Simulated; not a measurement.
# O8V2Nb2, r2SCAN: a self-consistent calculation at fixed positions

Program: an electronic-structure code (development build), plane waves with its own PAW datasets. The cell is a known structure type with other elements put in, at an estimated volume. It was generated, and needn't be a real material.

## Input

Lengths are in Å, energies in eV and positions fractional. Keys for the starting density, mixing and convergence are left out.

```yaml
crystal:
  lattice:
    - [-3.403148, 3.403148, 2.999159]
    - [3.403148, -3.403148, 2.999159]
    - [3.403148, 3.403148, -2.999159]
  atoms:
    - { symbol: O, position: [0.506, 0.321, 0.185] }
    - { symbol: O, position: [0.071, 0.386, 0.315] }
    - { symbol: O, position: [0.136, 0.321, 0.815] }
    - { symbol: O, position: [0.071, 0.756, 0.685] }
    - { symbol: O, position: [0.244, 0.929, 0.315] }
    - { symbol: O, position: [0.679, 0.494, 0.815] }
    - { symbol: O, position: [0.614, 0.929, 0.685] }
    - { symbol: O, position: [0.679, 0.864, 0.185] }
    - { symbol: V, position: [0.5, 0.5, 0.0] }
    - { symbol: V, position: [0.25, 0.75, 0.5] }
    - { symbol: Nb, position: [0.0, 0.0, 0.0] }
    - { symbol: Nb, position: [0.75, 0.25, 0.5] }
kpoints:
  mp_grid: { grid: [4, 4, 4], shift: [0.5, 0.5, 0.5] }
magnetization:
  spin_polarized: false
scf:
  occupations: { method: fermi_dirac }
  lower_state_search: "off"
hamiltonian:
  pseudopotentials: { kind: paw }
  xc: r2scan
basis:
  ecutwfc: 500
```

## Result

- Free energy: -19517.0662 eV per cell, -1626.4222 eV per atom (its zero depends on the PAW datasets)
- Energy extrapolated to zero smearing: -19516.9315 eV per cell
- Valence electrons: 100
- k-points at the start of the run: 11
- Spin: not polarised

Electrons near each atom are the smooth valence density's integral over a sphere (radii in Å: O 0.95, V 1.40, Nb 1.40). The spheres may overlap, only waves up to 11 Å⁻¹ are summed, and the values aren't ionic charges.

| Atom | Electrons |
|---|---|
| O 1 | 5.85 |
| O 2 | 5.85 |
| O 3 | 5.85 |
| O 4 | 5.85 |
| O 5 | 5.85 |
| O 6 | 5.85 |
| O 7 | 5.85 |
| O 8 | 5.85 |
| V 9 | 15.79 |
| V 10 | 15.79 |
| Nb 11 | 11.16 |
| Nb 12 | 11.16 |

Long-wave Fourier components of the smooth valence density, as the integral over the cell of the density times exp(-iG·r), in electrons:

| h k l | d, Å | Re | Im |
|---|---|---|---|
| 0 1 0 | 4.500 | -1.61 | 1.61 |
| 0 1 -1 | 4.500 | -1.61 | -1.61 |
| 1 0 0 | 4.500 | -1.61 | -1.61 |
| 1 0 -1 | 4.500 | -1.61 | 1.61 |
| 1 -1 -1 | 3.403 | 38.6 | 0.00 |
| 1 -1 1 | 3.403 | 38.6 | 0.00 |
| 0 1 1 | 2.714 | -8.90 | -8.90 |
| 1 -2 0 | 2.714 | -8.90 | 8.90 |
| 1 -2 1 | 2.714 | -8.90 | -8.90 |
| 2 -1 0 | 2.714 | -8.90 | 8.90 |
| 2 -1 -1 | 2.714 | -8.90 | -8.90 |
| 0 1 -2 | 2.714 | -8.90 | 8.90 |
| 1 0 1 | 2.714 | -8.90 | 8.90 |
| 1 0 -2 | 2.714 | -8.90 | -8.90 |

This state isn't known to be the ground state.
